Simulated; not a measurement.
# Ga2B6Mo2, r2SCAN: a self-consistent calculation at fixed positions

Program: an electronic-structure code (development build), plane waves with its own PAW datasets. The cell is a known structure type with other elements put in, then strained and with its atoms displaced. It was generated, and needn't be a real material.

## Input

Lengths are in Å, energies in eV and positions fractional. Keys for the starting density, mixing and convergence are left out.

```yaml
crystal:
  lattice:
    - [3.135438, 0.054527, -0.003128]
    - [1.410325, -8.98279, 0.074252]
    - [0.003066, 0.025747, -3.083664]
  atoms:
    - { symbol: Ga, position: [0.189381, 0.567709, 0.781176] }
    - { symbol: Ga, position: [0.765636, 0.390561, 0.241929] }
    - { symbol: B, position: [0.636675, 0.696126, 0.767878] }
    - { symbol: B, position: [0.3028, 0.340161, 0.208008] }
    - { symbol: Mo, position: [0.899469, 0.123832, 0.77933] }
    - { symbol: Mo, position: [0.122795, 0.834491, 0.306748] }
    - { symbol: B, position: [0.333261, 0.334463, 0.736427] }
    - { symbol: B, position: [0.768345, 0.636973, 0.288468] }
    - { symbol: B, position: [0.498035, 0.987776, 0.699612] }
    - { symbol: B, position: [0.457233, 0.069515, 0.224027] }
kpoints:
  mp_grid: { grid: [6, 2, 6], shift: [0.5, 0.5, 0.5] }
magnetization:
  spin_polarized: false
scf:
  occupations: { method: fermi_dirac }
  lower_state_search: "off"
hamiltonian:
  pseudopotentials: { kind: paw }
  xc: r2scan
basis:
  ecutwfc: 500
```

## Result

- Free energy: -18443.3183 eV per cell, -1844.3318 eV per atom (its zero depends on the PAW datasets)
- Energy extrapolated to zero smearing: -18443.2533 eV per cell
- Valence electrons: 72
- k-points at the start of the run: 36
- Spin: not polarised

Electrons near each atom are the smooth valence density's integral over a sphere (radii in Å: Ga 1.40, B 1.15, Mo 1.40). The spheres may overlap, only waves up to 11 Å⁻¹ are summed, and the values aren't ionic charges.

| Atom | Electrons |
|---|---|
| Ga 1 | 13.29 |
| Ga 2 | 13.97 |
| B 3 | 3.59 |
| B 4 | 4.69 |
| Mo 5 | 13.52 |
| Mo 6 | 12.80 |
| B 7 | 3.81 |
| B 8 | 3.62 |
| B 9 | 3.75 |
| B 10 | 3.52 |

Long-wave Fourier components of the smooth valence density, as its integral over the cell times exp(-iG·r), in electrons:

| h k l | d, Å | Re | Im |
|---|---|---|---|
| 0 1 0 | 9.005 | -5.28 | -1.63 |
| 0 2 0 | 4.503 | 3.83 | 0.16 |
| 1 0 0 | 3.106 | 11.6 | -0.78 |
| 0 0 1 | 3.083 | 0.81 | 0.23 |
| 1 1 0 | 3.070 | 14.4 | 3.05 |
| 0 3 0 | 3.002 | -4.19 | -6.16 |
| 0 1 -1 | 2.932 | -3.51 | -4.64 |
| 0 1 1 | 2.902 | -1.55 | -2.02 |
| 1 -1 0 | 2.819 | -10.6 | -0.90 |
| 1 2 0 | 2.739 | -3.20 | -3.94 |
| 0 2 -1 | 2.564 | -22.7 | -10.2 |
| 0 2 1 | 2.524 | 26.1 | 2.67 |
| 1 -2 0 | 2.406 | 2.68 | 1.22 |
| 1 3 0 | 2.325 | 5.90 | 6.82 |

This state isn't known to be the ground state.
